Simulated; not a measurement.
# Li4Be4P4, PBE: a self-consistent calculation at fixed positions

Program: an electronic-structure code (development build), plane waves with its own PAW datasets. The cell is a crystal's, with a point defect. It was generated, and needn't be a real material.

## Input

Lengths are in Å, energies in eV and positions fractional. Keys for the starting density, mixing and convergence are left out.

```yaml
crystal:
  lattice:
    - [7.492787, 0.063411, 0.049561]
    - [0.031705, 3.711497, 0.043146]
    - [0.041326, 0.071954, 6.107277]
  atoms:
    - { symbol: Li, position: [0.992041, 0.977945, 0.987319] }
    - { symbol: Be, position: [0.489595, 0.004824, 0.019872] }
    - { symbol: Be, position: [0.24637, 0.498834, 0.014071] }
    - { symbol: Be, position: [0.762743, 0.456394, 0.032181] }
    - { symbol: Li, position: [0.25032, 0.976832, 0.656944] }
    - { symbol: Li, position: [0.776884, 0.963241, 0.672689] }
    - { symbol: Li, position: [0.999509, 0.523384, 0.363081] }
    - { symbol: Be, position: [0.5312, 0.464488, 0.328637] }
    - { symbol: P, position: [0.267045, 0.031302, 0.20811] }
    - { symbol: P, position: [0.727578, 0.001772, 0.276093] }
    - { symbol: P, position: [0.01425, 0.483369, 0.76316] }
    - { symbol: P, position: [0.48833, 0.496298, 0.776755] }
kpoints:
  mp_grid: { grid: [3, 5, 3], shift: [0.0, 0.5, 0.0] }
magnetization:
  spin_polarized: false
scf:
  occupations: { method: fermi_dirac }
  lower_state_search: "off"
hamiltonian:
  pseudopotentials: { kind: paw }
  xc: pbe
basis:
  ecutwfc: 420
```

## Result

- Free energy: -4216.3292 eV per cell, -351.3608 eV per atom (its zero depends on the PAW datasets)
- Energy extrapolated to zero smearing: -4216.3136 eV per cell
- Valence electrons: 40
- k-points at the start of the run: 23
- Spin: not polarised

Electrons near each atom are the smooth valence density's integral over a sphere (radii in Å: Li 1.40, Be 1.31, P 1.39). The spheres may overlap, only waves up to 11 Å⁻¹ are summed, and the values aren't ionic charges.

| Atom | Electrons |
|---|---|
| Li 1 | 3.33 |
| Be 2 | 2.13 |
| Be 3 | 2.11 |
| Be 4 | 1.73 |
| Li 5 | 2.71 |
| Li 6 | 2.77 |
| Li 7 | 2.67 |
| Be 8 | 1.46 |
| P 9 | 4.74 |
| P 10 | 4.60 |
| P 11 | 4.58 |
| P 12 | 4.48 |

Long-wave Fourier components of the smooth valence density, as the integral over the cell of the density times exp(-iG·r), in electrons:

| h k l | d, Å | Re | Im |
|---|---|---|---|
| 1 0 0 | 7.492 | 1.79 | -0.48 |
| 0 0 1 | 6.106 | 3.40 | 1.09 |
| 1 0 1 | 4.763 | 0.60 | -0.64 |
| 1 0 -1 | 4.703 | -0.93 | -2.24 |
| 2 0 0 | 3.746 | 0.20 | 0.58 |
| 0 1 0 | 3.710 | 2.64 | -0.01 |
| 1 1 0 | 3.347 | -0.82 | 0.94 |
| 1 -1 0 | 3.303 | 0.02 | -0.41 |
| 2 0 1 | 3.212 | 1.26 | 3.74 |
| 0 1 1 | 3.204 | -0.25 | -3.45 |
| 2 0 -1 | 3.174 | 2.90 | -2.81 |
| 0 1 -1 | 3.139 | 1.37 | 2.03 |
| 0 0 2 | 3.053 | -5.89 | -0.55 |
| 1 1 1 | 2.969 | 2.30 | 1.64 |

This state isn't known to be the ground state.
